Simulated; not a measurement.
# KIr4O8, PBE: a self-consistent calculation at fixed positions

Program: an electronic-structure code (development build), plane waves with its own PAW datasets. The cell is disordered. It was generated, and needn't be a real material.

## Input

Lengths are in Å, energies in eV and positions fractional. Keys for the starting density, mixing and convergence are left out.

```yaml
crystal:
  lattice:
    - [5.351428, -0.160032, -0.52368]
    - [-0.020794, 5.490384, -0.328151]
    - [0.020245, -0.373425, 5.922007]
  atoms:
    - { symbol: K, position: [0.535722, 0.629317, 0.92018] }
    - { symbol: Ir, position: [0.862086, 0.119416, 0.668974] }
    - { symbol: Ir, position: [0.71903, 0.490675, 0.422297] }
    - { symbol: Ir, position: [0.079729, 0.712039, 0.214452] }
    - { symbol: Ir, position: [0.262602, 0.169528, 0.403275] }
    - { symbol: O, position: [0.882668, 0.345633, 0.090324] }
    - { symbol: O, position: [0.016108, 0.480194, 0.867751] }
    - { symbol: O, position: [0.947328, 0.731532, 0.717832] }
    - { symbol: O, position: [0.262744, 0.244539, 0.029937] }
    - { symbol: O, position: [0.504089, 0.843001, 0.454612] }
    - { symbol: O, position: [0.3231, 0.576225, 0.493511] }
    - { symbol: O, position: [0.129434, 0.944656, 0.927328] }
    - { symbol: O, position: [0.871424, 0.03241, 0.108217] }
kpoints:
  mp_grid: { grid: [4, 4, 3], shift: [0.5, 0.5, 0.0] }
magnetization:
  spin_polarized: false
scf:
  occupations: { method: fermi_dirac }
  lower_state_search: "off"
hamiltonian:
  pseudopotentials: { kind: paw }
  xc: pbe
basis:
  ecutwfc: 420
```

## Result

- Free energy: -53785.3977 eV per cell, -4137.3383 eV per atom (its zero depends on the PAW datasets)
- Energy extrapolated to zero smearing: -53785.1720 eV per cell
- Valence electrons: 125
- k-points at the start of the run: 24
- Spin: not polarised

Electrons near each atom are the smooth valence density's integral over a sphere (radii in Å: K 1.40, Ir 1.40, O 0.95). The spheres may overlap, only waves up to 11 Å⁻¹ are summed, and the values aren't ionic charges.

| Atom | Electrons |
|---|---|
| K 1 | 7.93 |
| Ir 2 | 15.49 |
| Ir 3 | 15.60 |
| Ir 4 | 15.69 |
| Ir 5 | 15.50 |
| O 6 | 5.43 |
| O 7 | 5.42 |
| O 8 | 5.44 |
| O 9 | 5.35 |
| O 10 | 5.41 |
| O 11 | 5.46 |
| O 12 | 5.38 |
| O 13 | 5.38 |

Long-wave Fourier components of the smooth valence density, as its integral over the cell times exp(-iG·r), in electrons:

| h k l | d, Å | Re | Im |
|---|---|---|---|
| 0 0 1 | 5.862 | -11.1 | -10.3 |
| 0 1 0 | 5.455 | -5.52 | -1.30 |
| 1 0 0 | 5.353 | 24.2 | 0.11 |
| 0 1 -1 | 4.269 | -1.47 | -1.54 |
| 1 0 -1 | 4.156 | 26.5 | -6.49 |
| 1 -1 0 | 3.898 | 6.32 | -6.47 |
| 1 0 1 | 3.776 | 1.37 | -1.58 |
| 0 1 1 | 3.765 | 3.86 | 10.6 |
| 1 1 0 | 3.747 | 8.30 | -9.42 |
| 1 1 -1 | 3.403 | 2.94 | -0.49 |
| 1 -1 1 | 3.276 | -19.6 | 4.96 |
| 1 -1 -1 | 3.217 | 14.5 | 0.70 |
| 1 1 1 | 2.958 | 1.00 | 12.9 |
| 0 0 2 | 2.931 | 10.4 | 7.65 |

This state isn't known to be the ground state.
